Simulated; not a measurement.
# RhF6Ba, a composed functional: a self-consistent calculation at fixed positions

Program: an electronic-structure code (development build), plane waves with its own PAW datasets. The cell is a known structure type with other elements put in, then strained and with its atoms displaced. It was generated, and needn't be a real material.

## Input

Lengths are in Å, energies in eV and positions fractional. Keys for the starting density, mixing and convergence are left out.

```yaml
crystal:
  lattice:
    - [3.745557, 1.981798, 2.536278]
    - [-3.760954, 2.104087, 2.452174]
    - [0.098206, -4.058641, 2.470272]
  atoms:
    - { symbol: Rh, position: [0.0041, 0.999117, 0.990714] }
    - { symbol: F, position: [0.245621, 0.322464, 0.933731] }
    - { symbol: F, position: [0.93678, 0.222857, 0.359778] }
    - { symbol: F, position: [0.329974, 0.908916, 0.245235] }
    - { symbol: F, position: [0.760622, 0.676924, 0.090576] }
    - { symbol: F, position: [0.07067, 0.740081, 0.677339] }
    - { symbol: F, position: [0.691165, 0.089196, 0.776067] }
    - { symbol: Ba, position: [0.503426, 0.497936, 0.495062] }
kpoints:
  mp_grid: { grid: [2, 2, 2], shift: [0, 0, 0] }
magnetization:
  spin_polarized: false
scf:
  occupations: { method: fermi_dirac, width: 0.0369 }
hamiltonian:
  pseudopotentials: { kind: paw }
  xc:
    exchange: pbe
    correlation: pbe
    exx: [{ coeff: 0.286, omega: 0.936 }, { coeff: 0.089 }]
basis:
  ecutwfc: 420
```

## Result

The hybrid ran on the mesh above. Its free energy and density were then corrected to a 4×4×4 mesh, by adding the change that a PBE run showed between the two meshes.

- Free energy: -17209.4030 eV per cell, -2151.1754 eV per atom (its zero depends on the PAW datasets)
- Valence electrons: 69
- k-points at the start of the run: 8
- Spin: not polarised

Electrons near each atom are the smooth valence density's integral over a sphere (radii in Å: Rh 1.40, F 0.96, Ba 1.40). The spheres may overlap, only waves up to 11 Å⁻¹ are summed, and the values aren't ionic charges.

| Atom | Electrons |
|---|---|
| Rh 1 | 16.52 |
| F 2 | 6.73 |
| F 3 | 6.69 |
| F 4 | 6.68 |
| F 5 | 6.72 |
| F 6 | 6.71 |
| F 7 | 6.71 |
| Ba 8 | 7.31 |

Long-wave Fourier components of the smooth valence density, as its integral over the cell times exp(-iG·r), in electrons:

| h k l | d, Å | Re | Im |
|---|---|---|---|
| 1 0 0 | 4.866 | 14.3 | -0.14 |
| 0 1 0 | 4.859 | 13.3 | 0.14 |
| 0 0 1 | 4.702 | 12.9 | 0.38 |
| 1 -1 0 | 3.751 | 12.9 | 0.57 |
| 0 1 -1 | 3.626 | 10.7 | 0.43 |
| 1 0 -1 | 3.525 | 11.2 | -2.40 |
| 1 0 1 | 3.254 | 8.34 | 1.52 |
| 1 1 0 | 3.193 | 10.9 | 0.28 |
| 0 1 1 | 3.176 | 12.2 | 0.41 |
| 1 -1 1 | 2.991 | 16.4 | -2.04 |
| 1 -1 -1 | 2.876 | 16.0 | -0.02 |
| 1 1 -1 | 2.831 | 16.0 | 0.12 |
| 1 1 1 | 2.486 | -22.3 | 2.65 |
| 2 0 0 | 2.433 | 1.36 | 0.37 |

This state isn't known to be the ground state.
